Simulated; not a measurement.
# Nd2Ni2O6, a composed functional: a self-consistent calculation at fixed positions

Program: an electronic-structure code (development build), plane waves with its own PAW datasets. The cell is disordered. It was generated, and needn't be a real material.

## Input

Lengths are in Å, energies in eV and positions fractional. Keys for the starting density, mixing and convergence are left out.

```yaml
crystal:
  lattice:
    - [5.069211, 0.210476, -0.015488]
    - [0.228401, 4.136357, 0.449746]
    - [-0.182834, -0.052, 5.980773]
  atoms:
    - { symbol: Nd, position: [0.096909, 0.312987, 0.074908] }
    - { symbol: Nd, position: [0.799138, 0.248673, 0.585951] }
    - { symbol: Ni, position: [0.08095, 0.758378, 0.394531] }
    - { symbol: Ni, position: [0.482004, 0.777103, 0.05444] }
    - { symbol: O, position: [0.575636, 0.322267, 0.204943] }
    - { symbol: O, position: [0.654314, 0.738778, 0.765366] }
    - { symbol: O, position: [0.384065, 0.554986, 0.704156] }
    - { symbol: O, position: [0.556732, 0.261518, 0.937959] }
    - { symbol: O, position: [0.850904, 0.858645, 0.962571] }
    - { symbol: O, position: [0.455517, 0.610565, 0.373507] }
kpoints:
  mp_grid: { grid: [4, 4, 3], shift: [0.0, 0.0, 0.5] }
magnetization:
  spin_polarized: false
scf:
  occupations: { method: fermi_dirac }
  lower_state_search: standard
hamiltonian:
  pseudopotentials: { kind: paw }
  xc: { exchange: r2scan, correlation: pbesol }
basis:
  ecutwfc: 500
```

## Result

- Free energy: -29812.4440 eV per cell, -2981.2444 eV per atom (its zero depends on the PAW datasets)
- Energy extrapolated to zero smearing: -29812.1028 eV per cell
- Valence electrons: 100
- k-points at the start of the run: 26
- Spin: not polarised

Electrons near each atom are the smooth valence density's integral over a sphere (radii in Å: Nd 1.40, Ni 1.38, O 0.95). The spheres may overlap, only waves up to 11 Å⁻¹ are summed, and the values aren't ionic charges.

| Atom | Electrons |
|---|---|
| Nd 1 | 11.55 |
| Nd 2 | 11.57 |
| Ni 3 | 17.65 |
| Ni 4 | 17.97 |
| O 5 | 5.64 |
| O 6 | 5.63 |
| O 7 | 5.51 |
| O 8 | 5.63 |
| O 9 | 5.66 |
| O 10 | 5.62 |

Long-wave Fourier components of the smooth valence density, as the integral over the cell of the density times exp(-iG·r), in electrons:

| h k l | d, Å | Re | Im |
|---|---|---|---|
| 0 0 1 | 5.950 | 10.0 | -10.2 |
| 1 0 0 | 5.045 | -9.19 | 2.29 |
| 0 1 0 | 4.127 | -8.35 | 17.7 |
| 1 0 -1 | 3.934 | -6.05 | 6.03 |
| 1 0 1 | 3.768 | -31.3 | -3.33 |
| 0 1 1 | 3.564 | 12.2 | -1.26 |
| 1 1 0 | 3.362 | 17.2 | 0.45 |
| 0 1 -1 | 3.240 | -2.21 | -2.30 |
| 1 -1 0 | 3.049 | -3.36 | 10.6 |
| 1 1 1 | 2.997 | -17.6 | -17.9 |
| 0 0 2 | 2.975 | 16.0 | -0.76 |
| 1 1 -1 | 2.862 | -20.2 | -10.1 |
| 1 -1 -1 | 2.832 | 15.3 | 11.2 |
| 1 0 -2 | 2.613 | -1.03 | -12.0 |

This state isn't known to be the ground state. Spin polarisation was switched off, and a magnetic state may lie much lower.
